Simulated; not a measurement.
# K3Ag2As2, a composed functional: a self-consistent calculation at fixed positions

Program: an electronic-structure code (development build), plane waves with its own PAW datasets. The cell is a crystal's, with a point defect. It was generated, and needn't be a real material.

## Input

Lengths are in Å, energies in eV and positions fractional. Keys for the starting density, mixing and convergence are left out.

```yaml
crystal:
  lattice:
    - [2.827578, 5.198619, -0.074734]
    - [-3.028804, 5.314797, -0.014143]
    - [-3.033717, 1.749357, 7.206313]
  atoms:
    - { symbol: K, position: [0.51222, 0.999174, 0.490825] }
    - { symbol: Ag, position: [0.004607, 0.500293, 0.007582] }
    - { symbol: Ag, position: [0.513747, 0.997394, 0.008041] }
    - { symbol: K, position: [0.082943, 0.821839, 0.276332] }
    - { symbol: K, position: [0.907473, 0.181041, 0.723031] }
    - { symbol: As, position: [0.775766, 0.467665, 0.272126] }
    - { symbol: As, position: [0.239169, 0.527529, 0.731072] }
kpoints:
  mp_grid: { grid: [4, 4, 3], shift: [0.0, 0.5, 0.5] }
magnetization:
  spin_polarized: false
scf:
  occupations: { method: gaussian, width: 0.044 }
  lower_state_search: "off"
hamiltonian:
  pseudopotentials: { kind: paw }
  xc:
    exchange: { pbe: { weight: 1.0, kappa: 0.88, mu: 0.1322 } }
    correlation: { pbe: { weight: 1.0, beta: 0.0311 } }
basis:
  ecutwfc: 420
```

## Result

- Free energy: -29292.4042 eV per cell, -4184.6292 eV per atom (its zero depends on the PAW datasets)
- Energy extrapolated to zero smearing: -29292.4025 eV per cell
- Valence electrons: 95
- k-points at the start of the run: 24
- Spin: not polarised

Electrons near each atom are the smooth valence density's integral over a sphere (radii in Å: K 1.40, Ag 1.40, As 1.40). The spheres may overlap, only waves up to 11 Å⁻¹ are summed, and the values aren't ionic charges.

| Atom | Electrons |
|---|---|
| K 1 | 7.81 |
| Ag 2 | 18.08 |
| Ag 3 | 18.03 |
| K 4 | 7.85 |
| K 5 | 7.84 |
| As 6 | 13.96 |
| As 7 | 13.91 |

Long-wave Fourier components of the smooth valence density, as its integral over the cell times exp(-iG·r), in electrons:

| h k l | d, Å | Re | Im |
|---|---|---|---|
| 0 0 1 | 7.189 | 21.1 | -2.14 |
| 1 1 0 | 5.125 | -25.9 | 2.34 |
| 0 1 1 | 5.066 | 2.99 | -0.28 |
| 1 0 0 | 4.870 | 7.86 | 1.67 |
| 1 1 1 | 4.690 | -44.7 | 4.26 |
| 0 1 0 | 4.666 | -12.3 | -0.10 |
| 1 0 -1 | 4.605 | -13.5 | 1.03 |
| 1 1 -1 | 3.796 | -8.61 | -1.39 |
| 0 1 2 | 3.761 | 20.4 | 0.83 |
| 1 0 1 | 3.630 | 19.9 | -0.74 |
| 0 0 2 | 3.594 | 1.18 | -1.72 |
| 1 0 -2 | 3.318 | -13.0 | 1.39 |
| 1 1 2 | 3.305 | -38.6 | 3.28 |
| 0 1 -1 | 3.304 | -9.25 | 0.85 |

This state isn't known to be the ground state.
